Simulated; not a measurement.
# GaO2, PBE0: a self-consistent calculation at fixed positions

Program: an electronic-structure code (development build), plane waves with its own PAW datasets. The system is an isolated atom, molecule or cluster in a periodic box.

## Input

Lengths are in Å, energies in eV and positions fractional. Keys for the starting density, mixing and convergence are left out.

```yaml
crystal:
  lattice:
    - [10.554062, 0.0, 0.0]
    - [0.0, 10.341112, 0.0]
    - [0.0, 0.0, 12.254968]
  atoms:
    - { symbol: Ga, position: [0.447948312, 0.490344598, 0.502784863] }
    - { symbol: O, position: [0.552051688, 0.457172721, 0.614223863] }
    - { symbol: O, position: [0.537237565, 0.542827279, 0.385776137] }
kpoints:
  mp_grid: { grid: [1, 1, 1], shift: [0, 0, 0] }
magnetization:
  spin_polarized: false
scf:
  occupations: { method: fermi_dirac, width: 0.0187 }
hamiltonian:
  pseudopotentials: { kind: paw }
  xc: pbe0
basis:
  ecutwfc: 420
```

## Result

- Free energy: -4909.5700 eV per cell, -1636.5233 eV per atom (its zero depends on the PAW datasets)
- Valence electrons: 25
- k-points at the start of the run: 1
- Spin: not polarised

Electrons near each atom are the smooth valence density's integral over a sphere (radii in Å: Ga 1.40, O 0.95). The spheres may overlap, only waves up to 11 Å⁻¹ are summed, and the values aren't ionic charges.

| Atom | Electrons |
|---|---|
| Ga 1 | 12.48 |
| O 2 | 5.41 |
| O 3 | 5.40 |

Long-wave Fourier components of the smooth valence density, as its integral over the cell times exp(-iG·r), in electrons:

| h k l | d, Å | Re | Im |
|---|---|---|---|
| 0 0 1 | 12.255 | -21.3 | 0.21 |
| 1 0 0 | 10.554 | -23.1 | -0.30 |
| 0 1 0 | 10.341 | -23.7 | -0.71 |
| 1 0 1 | 7.997 | 19.4 | 1.02 |
| 1 0 -1 | 7.997 | 20.0 | 1.21 |
| 0 1 1 | 7.903 | 22.4 | 0.49 |
| 0 1 -1 | 7.903 | 18.1 | 0.89 |
| 1 1 0 | 7.386 | 21.9 | 1.05 |
| 1 -1 0 | 7.386 | 22.0 | -0.18 |
| 1 1 1 | 6.326 | -20.4 | -1.17 |
| 1 1 -1 | 6.326 | -17.0 | -2.43 |
| 1 -1 1 | 6.326 | -16.6 | -1.03 |
| 1 -1 -1 | 6.326 | -21.1 | -0.13 |
| 0 0 2 | 6.128 | 12.6 | -0.39 |

A later search on this cell and these settings reached a state 11 meV per atom lower, so the state above isn't the ground state.
